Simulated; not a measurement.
# Tb4Ga4Mg2, r2SCAN: a self-consistent calculation at fixed positions

Program: an electronic-structure code (development build), plane waves with its own PAW datasets. The cell is a known structure type with other elements put in, at an estimated volume. It was generated, and needn't be a real material.

## Input

Lengths are in Å, energies in eV and positions fractional. Keys for the starting density, mixing and convergence are left out.

```yaml
crystal:
  lattice:
    - [7.62251182, 0.0, 0.0]
    - [0.0, 7.62251182, 0.0]
    - [0.0, 0.0, 4.17093867]
  atoms:
    - { symbol: Tb, position: [0.17314, 0.67314, 0.5] }
    - { symbol: Tb, position: [0.32686, 0.17314, 0.5] }
    - { symbol: Tb, position: [0.82686, 0.32686, 0.5] }
    - { symbol: Tb, position: [0.67314, 0.82686, 0.5] }
    - { symbol: Ga, position: [0.37478, 0.87478, 0.0] }
    - { symbol: Ga, position: [0.12522, 0.37478, 0.0] }
    - { symbol: Ga, position: [0.62522, 0.12522, 0.0] }
    - { symbol: Ga, position: [0.87478, 0.62522, 0.0] }
    - { symbol: Mg, position: [0.0, 0.0, 0.0] }
    - { symbol: Mg, position: [0.5, 0.5, 0.0] }
kpoints:
  mp_grid: { grid: [3, 3, 4], shift: [0.5, 0.5, 0.5] }
magnetization:
  spin_polarized: false
scf:
  occupations: { method: fermi_dirac, width: 0.0526 }
  lower_state_search: "off"
hamiltonian:
  pseudopotentials: { kind: paw }
  xc: r2scan
basis:
  ecutwfc: 500
```

## Result

- Free energy: -58824.2188 eV per cell, -5882.4219 eV per atom (its zero depends on the PAW datasets)
- Energy extrapolated to zero smearing: -58824.1292 eV per cell
- Valence electrons: 148
- k-points at the start of the run: 6
- Spin: not polarised

Electrons near each atom are the smooth valence density's integral over a sphere (radii in Å: Tb 1.40, Ga 1.40, Mg 1.40). The spheres may overlap, only waves up to 11 Å⁻¹ are summed, and the values aren't ionic charges.

| Atom | Electrons |
|---|---|
| Tb 1 | 16.73 |
| Tb 2 | 16.73 |
| Tb 3 | 16.73 |
| Tb 4 | 16.73 |
| Ga 5 | 12.12 |
| Ga 6 | 12.12 |
| Ga 7 | 12.12 |
| Ga 8 | 12.12 |
| Mg 9 | 8.85 |
| Mg 10 | 8.85 |

Long-wave Fourier components of the smooth valence density, as its integral over the cell times exp(-iG·r), in electrons:

| h k l | d, Å | Re | Im |
|---|---|---|---|
| 1 1 0 | 5.390 | -19.1 | 0.00 |
| 1 -1 0 | 5.390 | -19.1 | 0.00 |
| 0 0 1 | 4.171 | 1.76 | 0.00 |
| 0 2 0 | 3.811 | -15.3 | 0.00 |
| 2 0 0 | 3.811 | -15.3 | 0.00 |
| 1 2 0 | 3.409 | -9.01 | 0.00 |
| 1 -2 0 | 3.409 | 9.01 | 0.00 |
| 2 1 0 | 3.409 | 9.01 | 0.00 |
| 2 -1 0 | 3.409 | -9.01 | 0.00 |
| 1 1 1 | 3.299 | 6.40 | 0.00 |
| 1 1 -1 | 3.299 | 6.40 | 0.00 |
| 1 -1 1 | 3.299 | 6.40 | 0.00 |
| 1 -1 -1 | 3.299 | 6.40 | 0.00 |
| 0 2 1 | 2.813 | 38.5 | 0.00 |

This state isn't known to be the ground state.
